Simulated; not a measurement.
# Bi2Pd2P2Se6, PBE: a self-consistent calculation at fixed positions

Program: an electronic-structure code (development build), plane waves with its own PAW datasets. The cell is a known structure type with other elements put in, at an estimated volume. It was generated, and needn't be a real material.

## Input

Lengths are in Å, energies in eV and positions fractional. Keys for the starting density, mixing and convergence are left out.

```yaml
crystal:
  lattice:
    - [5.988199, 3.506572, 0.0]
    - [5.988199, -3.506572, 0.0]
    - [-1.894937, -3.506572, -7.039146]
  atoms:
    - { symbol: Bi, position: [0.0527, 0.28499, 0.76771] }
    - { symbol: Bi, position: [0.9473, 0.71501, 0.23229] }
    - { symbol: Pd, position: [0.2386, 0.7614, 0.0] }
    - { symbol: Pd, position: [0.7614, 0.2386, 0.0] }
    - { symbol: P, position: [0.3787, 0.0303, 0.3484] }
    - { symbol: P, position: [0.6213, 0.9697, 0.6516] }
    - { symbol: Se, position: [0.42261, 0.2355, 0.18711] }
    - { symbol: Se, position: [0.57739, 0.7645, 0.81289] }
    - { symbol: Se, position: [0.99352, 0.80697, 0.67271] }
    - { symbol: Se, position: [0.52032, 0.67919, 0.32729] }
    - { symbol: Se, position: [0.00648, 0.19303, 0.32729] }
    - { symbol: Se, position: [0.47968, 0.32081, 0.67271] }
kpoints:
  mp_grid: { grid: [4, 3, 3], shift: [0.0, 0.0, 0.0] }
magnetization:
  spin_polarized: false
scf:
  occupations: { method: fermi_dirac, width: 0.0382 }
  lower_state_search: "off"
hamiltonian:
  pseudopotentials: { kind: paw }
  xc: pbe
basis:
  ecutwfc: 420
```

## Result

- Free energy: -73063.7691 eV per cell, -6088.6474 eV per atom (its zero depends on the PAW datasets)
- Energy extrapolated to zero smearing: -73063.7528 eV per cell
- Valence electrons: 172
- k-points at the start of the run: 19
- Spin: not polarised

Electrons near each atom are the smooth valence density's integral over a sphere (radii in Å: Bi 1.40, Pd 1.40, P 1.39, Se 1.40). The spheres may overlap, only waves up to 11 Å⁻¹ are summed, and the values aren't ionic charges.

| Atom | Electrons |
|---|---|
| Bi 1 | 12.52 |
| Bi 2 | 12.52 |
| Pd 3 | 17.28 |
| Pd 4 | 17.28 |
| P 5 | 5.29 |
| P 6 | 5.29 |
| Se 7 | 15.05 |
| Se 8 | 15.05 |
| Se 9 | 15.19 |
| Se 10 | 15.19 |
| Se 11 | 15.19 |
| Se 12 | 15.19 |

Long-wave Fourier components of the smooth valence density, as its integral over the cell times exp(-iG·r), in electrons:

| h k l | d, Å | Re | Im |
|---|---|---|---|
| 0 0 1 | 7.039 | 15.1 | 0.00 |
| 0 1 0 | 5.806 | 4.59 | 0.00 |
| 1 0 -1 | 5.806 | 4.59 | 0.00 |
| 1 1 0 | 5.782 | 15.0 | 0.00 |
| 1 0 0 | 5.267 | -4.91 | 0.00 |
| 0 1 1 | 5.267 | -4.91 | 0.00 |
| 1 1 -1 | 5.177 | 27.4 | 0.00 |
| 1 1 1 | 3.988 | 8.38 | 0.00 |
| 0 1 -1 | 3.964 | 5.70 | 0.00 |
| 1 0 -2 | 3.964 | 5.69 | 0.00 |
| 0 0 2 | 3.520 | -36.6 | 0.00 |
| 1 -1 -1 | 3.507 | -27.0 | 0.00 |
| 0 1 2 | 3.475 | -7.57 | 0.00 |
| 1 0 1 | 3.475 | -7.58 | 0.00 |

This state isn't known to be the ground state.
